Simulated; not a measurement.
# BeSc3C4, a composed functional: a self-consistent calculation at fixed positions

Program: an electronic-structure code (development build), plane waves with its own PAW datasets. The cell is a crystal's, with a point defect. It was generated, and needn't be a real material.

## Input

Lengths are in Å, energies in eV and positions fractional. Keys for the starting density, mixing and convergence are left out.

```yaml
crystal:
  lattice:
    - [0.009423, 4.378635, 0.012981]
    - [3.374077, 0.007245, 0.002136]
    - [1.687915, 2.175023, -6.112184]
  atoms:
    - { symbol: Be, position: [0.002902, 0.510664, 0.996848] }
    - { symbol: Sc, position: [0.498747, 0.010591, 0.999456] }
    - { symbol: Sc, position: [0.808774, 0.805917, 0.384233] }
    - { symbol: Sc, position: [0.18546, 0.181817, 0.62942] }
    - { symbol: C, position: [0.469831, 0.625622, 0.747956] }
    - { symbol: C, position: [0.794645, 0.628754, 0.752072] }
    - { symbol: C, position: [0.54398, 0.368099, 0.248543] }
    - { symbol: C, position: [0.209458, 0.370885, 0.250834] }
kpoints:
  mp_grid: { grid: [4, 6, 3], shift: [0.5, 0.5, 0.0] }
magnetization:
  spin_polarized: false
scf:
  occupations: { method: cold, width: 0.2451 }
  lower_state_search: "off"
hamiltonian:
  pseudopotentials: { kind: paw }
  xc: { exchange: rpbe, correlation: pbe }
total_charge: -1
basis:
  ecutwfc: 420
```

## Result

- Free energy: -7513.8851 eV per cell, -939.2356 eV per atom (its zero depends on the PAW datasets)
- Energy extrapolated to zero smearing: -7513.8743 eV per cell
- Valence electrons: 52
- k-points at the start of the run: 36
- Spin: not polarised

Electrons near each atom are the smooth valence density's integral over a sphere (radii in Å: Be 1.31, Sc 1.40, C 1.06). The spheres may overlap, only waves up to 11 Å⁻¹ are summed, and the values aren't ionic charges.

| Atom | Electrons |
|---|---|
| Be 1 | 2.15 |
| Sc 2 | 10.07 |
| Sc 3 | 9.97 |
| Sc 4 | 9.97 |
| C 5 | 4.18 |
| C 6 | 4.19 |
| C 7 | 4.11 |
| C 8 | 4.11 |

Long-wave Fourier components of the smooth valence density, as its integral over the cell times exp(-iG·r), in electrons:

| h k l | d, Å | Re | Im |
|---|---|---|---|
| 0 0 1 | 6.120 | -2.51 | 0.64 |
| 1 0 0 | 4.130 | -5.10 | 0.26 |
| 1 0 1 | 4.115 | -5.29 | -0.16 |
| 0 1 0 | 3.254 | 4.25 | -0.29 |
| 0 1 1 | 3.252 | 3.76 | -0.52 |
| 0 0 2 | 3.060 | -2.31 | 0.02 |
| 1 0 -1 | 2.994 | -14.0 | -0.72 |
| 1 0 2 | 2.976 | -14.1 | 0.66 |
| 1 1 1 | 2.678 | 9.58 | 0.44 |
| 1 -1 0 | 2.667 | 9.57 | -0.86 |
| 0 1 -1 | 2.602 | 0.97 | -1.14 |
| 0 1 2 | 2.599 | 0.70 | 0.21 |
| 1 1 0 | 2.458 | -13.2 | -0.12 |
| 1 1 2 | 2.449 | -13.0 | 0.43 |

This state isn't known to be the ground state.
